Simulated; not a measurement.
# CrKP2S7, a composed functional: a self-consistent calculation at fixed positions

Program: an electronic-structure code (development build), plane waves with its own PAW datasets. The cell is a slab in vacuum. It was generated, and needn't be a real material.

## Input

Lengths are in Å, energies in eV and positions fractional. Keys for the starting density, mixing and convergence are left out.

```yaml
crystal:
  lattice:
    - [6.401939, 0.0, 0.0]
    - [0.567966, -6.469434, 0.0]
    - [0.0, 0.0, 17.223675]
  atoms:
    - { symbol: Cr, position: [0.075539, 0.376784, 0.283865] }
    - { symbol: K, position: [0.536264, 0.8562, 0.144688] }
    - { symbol: P, position: [0.957806, 0.303523, 0.116603] }
    - { symbol: P, position: [0.189158, 0.816676, 0.349722] }
    - { symbol: S, position: [0.789768, 0.462008, 0.03273] }
    - { symbol: S, position: [0.318848, 0.051635, 0.302573] }
    - { symbol: S, position: [0.891358, 0.745842, 0.292011] }
    - { symbol: S, position: [0.200897, 0.439024, 0.153636] }
    - { symbol: S, position: [0.776272, 0.292678, 0.222162] }
    - { symbol: S, position: [0.371124, 0.542031, 0.342206] }
    - { symbol: S, position: [0.015602, 0.979995, 0.095655] }
kpoints:
  mp_grid: { grid: [3, 3, 1], shift: [0.5, 0.0, 0.0] }
magnetization:
  spin_polarized: true
scf:
  occupations: { method: gaussian, width: 0.2241 }
hamiltonian:
  pseudopotentials: { kind: paw }
  xc: { exchange: rpbe, correlation: none }
basis:
  ecutwfc: 420
```

## Result

- Free energy: -12584.5970 eV per cell, -1144.0543 eV per atom (its zero depends on the PAW datasets)
- Energy extrapolated to zero smearing: -12584.5366 eV per cell
- Valence electrons: 75
- k-points at the start of the run: 5
- Spin: collinear
- Total spin moment of the cell: about 1.2 μB

Electrons near each atom are the smooth valence density's integral over a sphere (radii in Å: Cr 1.40, K 1.40, P 1.39, S 1.32). The spheres may overlap, only waves up to 11 Å⁻¹ are summed, and the values aren't ionic charges. The spin moments are the program's own, from other spheres that don't overlap.

| Atom | Electrons | Spin moment, μB |
|---|---|---|
| Cr 1 | 13.12 | 2.76 |
| K 2 | 7.79 | 0.00 |
| P 3 | 5.50 | 0.02 |
| P 4 | 5.03 | -0.11 |
| S 5 | 5.31 | -0.10 |
| S 6 | 5.49 | -0.11 |
| S 7 | 5.21 | -0.19 |
| S 8 | 5.52 | -0.09 |
| S 9 | 5.38 | -0.17 |
| S 10 | 5.39 | -0.12 |
| S 11 | 5.22 | -0.20 |

Long-wave Fourier components of the smooth valence density, as its integral over the cell times exp(-iG·r), in electrons:

| h k l | d, Å | Re | Im |
|---|---|---|---|
| 0 0 1 | 17.224 | 11.5 | -58.5 |
| 0 0 2 | 8.612 | -25.9 | -5.74 |
| 0 1 0 | 6.469 | -10.0 | -5.39 |
| 1 0 0 | 6.377 | 15.9 | -6.95 |
| 0 1 1 | 6.056 | -4.52 | 4.15 |
| 0 1 -1 | 6.056 | 5.57 | -10.8 |
| 1 0 1 | 5.981 | -5.85 | -2.48 |
| 1 0 -1 | 5.981 | 11.8 | 22.4 |
| 0 0 3 | 5.741 | 9.78 | 3.59 |
| 0 1 2 | 5.173 | 1.77 | 0.68 |
| 0 1 -2 | 5.173 | 7.60 | 10.3 |
| 1 0 2 | 5.125 | 3.70 | 9.26 |
| 1 0 -2 | 5.125 | -17.3 | 8.53 |
| 1 1 0 | 4.754 | -9.99 | -11.0 |

This state isn't known to be the ground state.
